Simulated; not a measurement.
# N8Si4Fe4, a composed functional +U: a self-consistent calculation at fixed positions

Program: an electronic-structure code (development build), plane waves with its own PAW datasets. The cell is a known structure type with other elements put in, then strained and with its atoms displaced. It was generated, and needn't be a real material.

## Input

Lengths are in Å, energies in eV and positions fractional. Keys for the starting density, mixing and convergence are left out.

```yaml
crystal:
  lattice:
    - [5.157673, 0.073388, -0.127215]
    - [0.090073, 6.470054, 0.031845]
    - [-0.120294, 0.024534, 4.752151]
  atoms:
    - { symbol: "N", position: [0.047516, 0.098763, 0.342507] }
    - { symbol: "N", position: [0.938418, 0.921268, 0.854939] }
    - { symbol: "N", position: [0.460661, 0.585848, 0.850082] }
    - { symbol: "N", position: [0.542214, 0.377477, 0.332221] }
    - { symbol: "N", position: [0.099492, 0.643924, 0.39798] }
    - { symbol: "N", position: [0.881119, 0.337285, 0.919291] }
    - { symbol: "N", position: [0.392625, 0.145424, 0.919695] }
    - { symbol: "N", position: [0.591473, 0.83449, 0.433448] }
    - { symbol: Si, position: [0.070793, 0.130918, 0.993443] }
    - { symbol: Si, position: [0.93501, 0.866579, 0.483272] }
    - { symbol: Si, position: [0.429844, 0.619894, 0.507778] }
    - { symbol: Si, position: [0.574557, 0.369261, 0.0033] }
    - { symbol: Fe, position: [0.089194, 0.621199, 0.998122] }
    - { symbol: Fe, position: [0.918515, 0.387195, 0.494358] }
    - { symbol: Fe, position: [0.414523, 0.120325, 0.507548] }
    - { symbol: Fe, position: [0.590777, 0.875013, 0.980184] }
kpoints:
  mp_grid: { grid: [4, 3, 4], shift: [0.0, 0.5, 0.0] }
magnetization:
  spin_polarized: false
scf:
  occupations: { method: fermi_dirac, width: 0.1237 }
  lower_state_search: "off"
hamiltonian:
  pseudopotentials: { kind: paw }
  xc: { exchange: { b88: 0.74, rpw86: 0.26 }, correlation: lda }
  hubbard:
    projectors: all-electron-ortho-atomic
    sites: [{ species: Fe, l: d, u_eff: 2.81 }]
basis:
  ecutwfc: 420
```

## Result

- Free energy: -23835.1932 eV per cell, -1489.6996 eV per atom (its zero depends on the PAW datasets)
- Energy extrapolated to zero smearing: -23835.1753 eV per cell
- Valence electrons: 120
- k-points at the start of the run: 26
- Spin: not polarised

Electrons near each atom are the smooth valence density's integral over a sphere (radii in Å: N 1.02, Si 1.40, Fe 1.40). The spheres may overlap, only waves up to 11 Å⁻¹ are summed, and the values aren't ionic charges.

| Atom | Electrons |
|---|---|
| N 1 | 5.29 |
| N 2 | 5.29 |
| N 3 | 5.41 |
| N 4 | 5.33 |
| N 5 | 5.34 |
| N 6 | 5.37 |
| N 7 | 5.29 |
| N 8 | 5.23 |
| Si 9 | 6.42 |
| Si 10 | 5.41 |
| Si 11 | 5.82 |
| Si 12 | 6.63 |
| Fe 13 | 15.87 |
| Fe 14 | 15.89 |
| Fe 15 | 16.01 |
| Fe 16 | 15.91 |

Eigenvalues of the Hubbard occupation matrices (for one spin):

- Fe 13 3d: 0.22 0.25 0.93 0.97 0.98
- Fe 14 3d: 0.23 0.25 0.91 0.97 0.98
- Fe 15 3d: 0.24 0.24 0.89 0.97 0.98
- Fe 16 3d: 0.22 0.26 0.91 0.97 0.98

Long-wave Fourier components of the smooth valence density, as the integral over the cell of the density times exp(-iG·r), in electrons:

| h k l | d, Å | Re | Im |
|---|---|---|---|
| 0 1 0 | 6.468 | -0.44 | -0.61 |
| 1 0 0 | 5.151 | -0.28 | 0.32 |
| 0 0 1 | 4.747 | 0.85 | 1.34 |
| 1 1 0 | 4.087 | -22.7 | 0.35 |
| 1 -1 0 | 3.974 | -21.8 | 0.20 |
| 0 1 1 | 3.848 | -1.60 | 25.8 |
| 0 1 -1 | 3.807 | 2.53 | 21.2 |
| 1 0 -1 | 3.582 | 1.30 | 3.84 |
| 1 0 1 | 3.407 | -1.11 | -1.86 |
| 0 2 0 | 3.234 | 2.65 | -0.75 |
| 1 1 -1 | 3.149 | 2.05 | 15.9 |
| 1 -1 -1 | 3.118 | 3.47 | 13.6 |
| 1 1 1 | 3.048 | 2.99 | 12.2 |
| 1 -1 1 | 2.981 | -1.01 | 14.5 |

This state isn't known to be the ground state. Spin polarisation was switched off, and a magnetic state may lie much lower.
